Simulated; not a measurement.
# Ni4Gd4, PBE +U: a self-consistent calculation at fixed positions

Program: an electronic-structure code (development build), plane waves with its own PAW datasets. The cell is a known structure type with other elements put in, at an estimated volume. It was generated, and needn't be a real material.

## Input

Lengths are in Å, energies in eV and positions fractional. Keys for the starting density, mixing and convergence are left out.

```yaml
crystal:
  lattice:
    - [7.14596936, 0.0, 0.0]
    - [0.0, 4.23878945, 0.0]
    - [0.0, 0.0, 5.52974002]
  atoms:
    - { symbol: Ni, position: [0.037, 0.25, 0.615] }
    - { symbol: Ni, position: [0.463, 0.75, 0.115] }
    - { symbol: Ni, position: [0.537, 0.25, 0.885] }
    - { symbol: Ni, position: [0.963, 0.75, 0.385] }
    - { symbol: Gd, position: [0.181, 0.25, 0.128] }
    - { symbol: Gd, position: [0.319, 0.75, 0.628] }
    - { symbol: Gd, position: [0.681, 0.25, 0.372] }
    - { symbol: Gd, position: [0.819, 0.75, 0.872] }
kpoints:
  mp_grid: { grid: [3, 4, 3], shift: [0.5, 0.0, 0.5] }
magnetization:
  spin_polarized: true
scf:
  occupations: { method: cold, width: 0.0707 }
hamiltonian:
  pseudopotentials: { kind: paw }
  xc: pbe
  hubbard:
    projectors: all-electron-ortho-atomic
    sites:
      - { species: Gd, l: f, u_eff: 4.62 }
      - { species: Ni, l: d, u_eff: 4.31 }
basis:
  ecutwfc: 420
```

## Result

- Free energy: -60682.3411 eV per cell, -7585.2926 eV per atom (its zero depends on the PAW datasets)
- Energy extrapolated to zero smearing: -60682.3409 eV per cell
- Valence electrons: 144
- k-points at the start of the run: 12
- Spin: collinear
- Total spin moment of the cell: about 29.8 μB

Electrons near each atom are the smooth valence density's integral over a sphere (radii in Å: Ni 1.38, Gd 1.40). The spheres may overlap, only waves up to 11 Å⁻¹ are summed, and the values aren't ionic charges. The spin moments are the program's own, from other spheres that don't overlap.

| Atom | Electrons | Spin moment, μB |
|---|---|---|
| Ni 1 | 17.73 | -0.08 |
| Ni 2 | 17.73 | -0.08 |
| Ni 3 | 17.73 | -0.08 |
| Ni 4 | 17.73 | -0.08 |
| Gd 5 | 15.66 | 7.14 |
| Gd 6 | 15.66 | 7.14 |
| Gd 7 | 15.66 | 7.14 |
| Gd 8 | 15.66 | 7.14 |

Long-wave Fourier components of the smooth valence density, as its integral over the cell times exp(-iG·r), in electrons:

| h k l | d, Å | Re | Im |
|---|---|---|---|
| 1 0 1 | 4.373 | -30.4 | 0.00 |
| 1 0 -1 | 4.373 | -30.4 | 0.00 |
| 2 0 0 | 3.573 | 22.1 | 0.00 |
| 0 1 1 | 3.364 | 5.50 | 0.00 |
| 0 1 -1 | 3.364 | -5.50 | 0.00 |
| 1 1 1 | 3.044 | -16.9 | 0.00 |
| 1 1 -1 | 3.044 | -16.9 | 0.00 |
| 1 -1 1 | 3.044 | 16.9 | 0.00 |
| 1 -1 -1 | 3.044 | 16.9 | 0.00 |
| 2 0 1 | 3.001 | -6.45 | 0.00 |
| 2 0 -1 | 3.001 | 6.45 | 0.00 |
| 0 0 2 | 2.765 | 4.93 | 0.00 |
| 2 1 0 | 2.732 | -52.4 | 0.00 |
| 2 -1 0 | 2.732 | 52.4 | 0.00 |

This state isn't known to be the ground state.
